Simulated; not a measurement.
# Pu2O4, r2SCAN: a self-consistent calculation at fixed positions

Program: an electronic-structure code (development build), plane waves with its own PAW datasets. The cell is a known structure type with other elements put in, at an estimated volume. It was generated, and needn't be a real material.

## Input

Lengths are in Å, energies in eV and positions fractional. Keys for the starting density, mixing and convergence are left out.

```yaml
crystal:
  lattice:
    - [2.74831234, 2.74831234, 0.0]
    - [-2.74831234, 2.74831234, 0.0]
    - [0.0, 0.0, 5.49662467]
  atoms:
    - { symbol: Pu, position: [0.0, 0.0, 0.0], spin: 4.0 }
    - { symbol: Pu, position: [0.5, 0.5, 0.5], spin: 4.0 }
    - { symbol: O, position: [0.5, 0.0, 0.25] }
    - { symbol: O, position: [0.0, 0.5, 0.75] }
    - { symbol: O, position: [0.5, 0.0, 0.75] }
    - { symbol: O, position: [0.0, 0.5, 0.25] }
kpoints:
  mp_grid: { grid: [5, 5, 4], shift: [0.5, 0.5, 0.0] }
magnetization:
  spin_polarized: true
scf:
  occupations: { method: gaussian, width: 0.0427 }
hamiltonian:
  pseudopotentials: { kind: paw }
  xc: r2scan
basis:
  ecutwfc: 500
```

## Result

- Free energy: -32442.2213 eV per cell, -5407.0369 eV per atom (its zero depends on the PAW datasets)
- Energy extrapolated to zero smearing: -32442.2213 eV per cell
- Valence electrons: 56
- k-points at the start of the run: 51 (the crystal's symmetry wasn't imposed)
- Spin: collinear
- Total spin moment of the cell: about 8.0 μB

Electrons near each atom are the smooth valence density's integral over a sphere (radii in Å: Pu 1.40, O 0.95). The spheres may overlap, only waves up to 11 Å⁻¹ are summed, and the values aren't ionic charges. The spin moments are the program's own, from other spheres that don't overlap.

| Atom | Electrons | Spin moment, μB |
|---|---|---|
| Pu 1 | 13.10 | 3.71 |
| Pu 2 | 13.10 | 3.71 |
| O 3 | 5.72 | -0.03 |
| O 4 | 5.72 | -0.05 |
| O 5 | 5.72 | -0.03 |
| O 6 | 5.72 | -0.05 |

Long-wave Fourier components of the smooth valence density, as the integral over the cell of the density times exp(-iG·r), in electrons:

| h k l | d, Å | Re | Im |
|---|---|---|---|
| 0 1 1 | 3.174 | 15.8 | 0.00 |
| 0 1 -1 | 3.174 | 15.8 | 0.00 |
| 1 0 1 | 3.174 | 15.8 | 0.00 |
| 1 0 -1 | 3.174 | 15.8 | 0.00 |
| 1 1 0 | 2.748 | -4.17 | 0.00 |
| 1 -1 0 | 2.748 | -4.18 | 0.00 |
| 0 0 2 | 2.748 | -4.17 | 0.00 |
| 0 2 0 | 1.943 | 18.0 | 0.00 |
| 2 0 0 | 1.943 | 18.0 | 0.00 |
| 1 1 2 | 1.943 | 18.0 | 0.00 |
| 1 1 -2 | 1.943 | 18.1 | 0.00 |
| 1 -1 2 | 1.943 | 18.0 | 0.00 |
| 1 -1 -2 | 1.943 | 18.0 | 0.00 |
| 0 2 1 | 1.832 | -0.03 | 0.00 |

This state isn't known to be the ground state. An open f shell has many self-consistent states, and a run often ends in a higher one.
